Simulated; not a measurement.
# Cl6K2Ti, RPBE: a self-consistent calculation at fixed positions

Program: an electronic-structure code (development build), plane waves with its own PAW datasets. The cell is a slab in vacuum. It was generated, and needn't be a real material.

## Input

Lengths are in Å, energies in eV and positions fractional. Keys for the starting density, mixing and convergence are left out.

```yaml
crystal:
  lattice:
    - [6.970485, 0.0, 0.0]
    - [-3.518196, 6.058835, 0.0]
    - [0.0, 0.0, 19.9580772]
  atoms:
    - { symbol: Cl, position: [0.014168, 0.502884, 0.56897994] }
    - { symbol: Cl, position: [0.965381, 0.979781, 0.57152705] }
    - { symbol: Cl, position: [0.686869, 0.845447, 0.43088939] }
    - { symbol: Cl, position: [0.689617, 0.330042, 0.42851591] }
    - { symbol: Cl, position: [0.178656, 0.330775, 0.43914824] }
    - { symbol: Cl, position: [0.502091, 0.021636, 0.55920142] }
    - { symbol: K, position: [0.498298, 0.498622, 0.57410727] }
    - { symbol: K, position: [0.201711, 0.844891, 0.42589273] }
    - { symbol: Ti, position: [0.829505, 0.153339, 0.50011501] }
kpoints:
  mp_grid: { grid: [3, 3, 1], shift: [0.5, 0.0, 0.0] }
magnetization:
  spin_polarized: false
scf:
  occupations: { method: fermi_dirac, width: 0.0563 }
  lower_state_search: "off"
hamiltonian:
  pseudopotentials: { kind: paw }
  xc: rpbe
efield:
  axis: 3
  dipole_correction: true
  amplitude: -0.144
basis:
  ecutwfc: 420
```

## Result

- Free energy: -12103.5328 eV per cell, -1344.8370 eV per atom (its zero depends on the PAW datasets)
- Energy extrapolated to zero smearing: -12103.5328 eV per cell
- Valence electrons: 72
- k-points at the start of the run: 5
- Spin: not polarised

Electrons near each atom are the smooth valence density's integral over a sphere (radii in Å: Cl 1.28, K 1.40, Ti 1.40). The spheres may overlap, only waves up to 11 Å⁻¹ are summed, and the values aren't ionic charges.

| Atom | Electrons |
|---|---|
| Cl 1 | 6.21 |
| Cl 2 | 6.23 |
| Cl 3 | 6.24 |
| Cl 4 | 6.22 |
| Cl 5 | 6.22 |
| Cl 6 | 6.25 |
| K 7 | 7.78 |
| K 8 | 7.78 |
| Ti 9 | 10.91 |

Long-wave Fourier components of the smooth valence density, as its integral over the cell times exp(-iG·r), in electrons:

| h k l | d, Å | Re | Im |
|---|---|---|---|
| 0 0 1 | 19.958 | -65.4 | -0.02 |
| 0 0 2 | 9.979 | 47.7 | 0.04 |
| 0 0 3 | 6.653 | -24.3 | -0.03 |
| 0 1 0 | 6.059 | 5.97 | -7.89 |
| 1 -1 0 | 6.056 | -4.88 | 8.91 |
| 1 0 0 | 6.028 | 3.70 | 8.35 |
| 0 1 1 | 5.798 | -5.50 | 6.01 |
| 0 1 -1 | 5.798 | -6.41 | 9.89 |
| 1 -1 1 | 5.795 | 4.11 | -6.79 |
| 1 -1 -1 | 5.795 | 5.66 | -11.1 |
| 1 0 1 | 5.771 | -4.39 | -8.52 |
| 1 0 -1 | 5.771 | -2.94 | -7.84 |
| 0 1 2 | 5.179 | 5.14 | -4.85 |
| 0 1 -2 | 5.179 | 6.69 | -11.4 |

This state isn't known to be the ground state.
